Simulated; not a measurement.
# MgH2Sm2, PBEsol: a self-consistent calculation at fixed positions

Program: an electronic-structure code (development build), plane waves with its own PAW datasets. The cell is a known structure type with other elements put in, at an estimated volume. It was generated, and needn't be a real material.

## Input

Lengths are in Å, energies in eV and positions fractional. Keys for the starting density, mixing and convergence are left out.

```yaml
crystal:
  lattice:
    - [1.823388, 3.158195, 0.0]
    - [-1.823388, 3.158195, 0.0]
    - [0.0, 0.0, 6.278481]
  atoms:
    - { symbol: Mg, position: [0.0, 0.0, 0.0] }
    - { symbol: H, position: [0.33333, 0.33334, 0.2759] }
    - { symbol: H, position: [0.66667, 0.66666, 0.7241] }
    - { symbol: Sm, position: [0.33333, 0.33334, 0.622] }
    - { symbol: Sm, position: [0.66667, 0.66666, 0.378] }
kpoints:
  mp_grid: { grid: [6, 6, 3], shift: [0.0, 0.0, 0.0] }
magnetization:
  spin_polarized: false
scf:
  occupations: { method: cold, width: 0.0104 }
  lower_state_search: "off"
hamiltonian:
  pseudopotentials: { kind: paw }
  xc: pbesol
basis:
  ecutwfc: 420
```

## Result

- Free energy: -18224.9640 eV per cell, -3644.9928 eV per atom (its zero depends on the PAW datasets)
- Energy extrapolated to zero smearing: -18224.9641 eV per cell
- Valence electrons: 44
- k-points at the start of the run: 17
- Spin: not polarised

Electrons near each atom are the smooth valence density's integral over a sphere (radii in Å: Mg 1.40, H 0.66, Sm 1.40). The spheres may overlap, only waves up to 11 Å⁻¹ are summed, and the values aren't ionic charges.

| Atom | Electrons |
|---|---|
| Mg 1 | 8.95 |
| H 2 | 0.66 |
| H 3 | 0.66 |
| Sm 4 | 14.35 |
| Sm 5 | 14.35 |

Long-wave Fourier components of the smooth valence density, as its integral over the cell times exp(-iG·r), in electrons:

| h k l | d, Å | Re | Im |
|---|---|---|---|
| 0 0 1 | 6.279 | -11.0 | 0.00 |
| 1 1 0 | 3.158 | -2.53 | 0.00 |
| 0 1 0 | 3.158 | -2.53 | 0.00 |
| 1 0 0 | 3.158 | -2.53 | 0.00 |
| 0 0 2 | 3.139 | 6.74 | 0.00 |
| 0 1 1 | 2.821 | 21.4 | 0.00 |
| 0 1 -1 | 2.821 | 4.35 | 0.00 |
| 1 0 1 | 2.821 | 21.4 | 0.00 |
| 1 0 -1 | 2.821 | 4.35 | 0.00 |
| 1 1 1 | 2.821 | 4.35 | 0.00 |
| 1 1 -1 | 2.821 | 21.4 | 0.00 |
| 0 1 2 | 2.227 | -3.88 | 0.00 |
| 0 1 -2 | 2.227 | 16.3 | 0.00 |
| 1 0 2 | 2.227 | -3.88 | 0.00 |

This state isn't known to be the ground state.
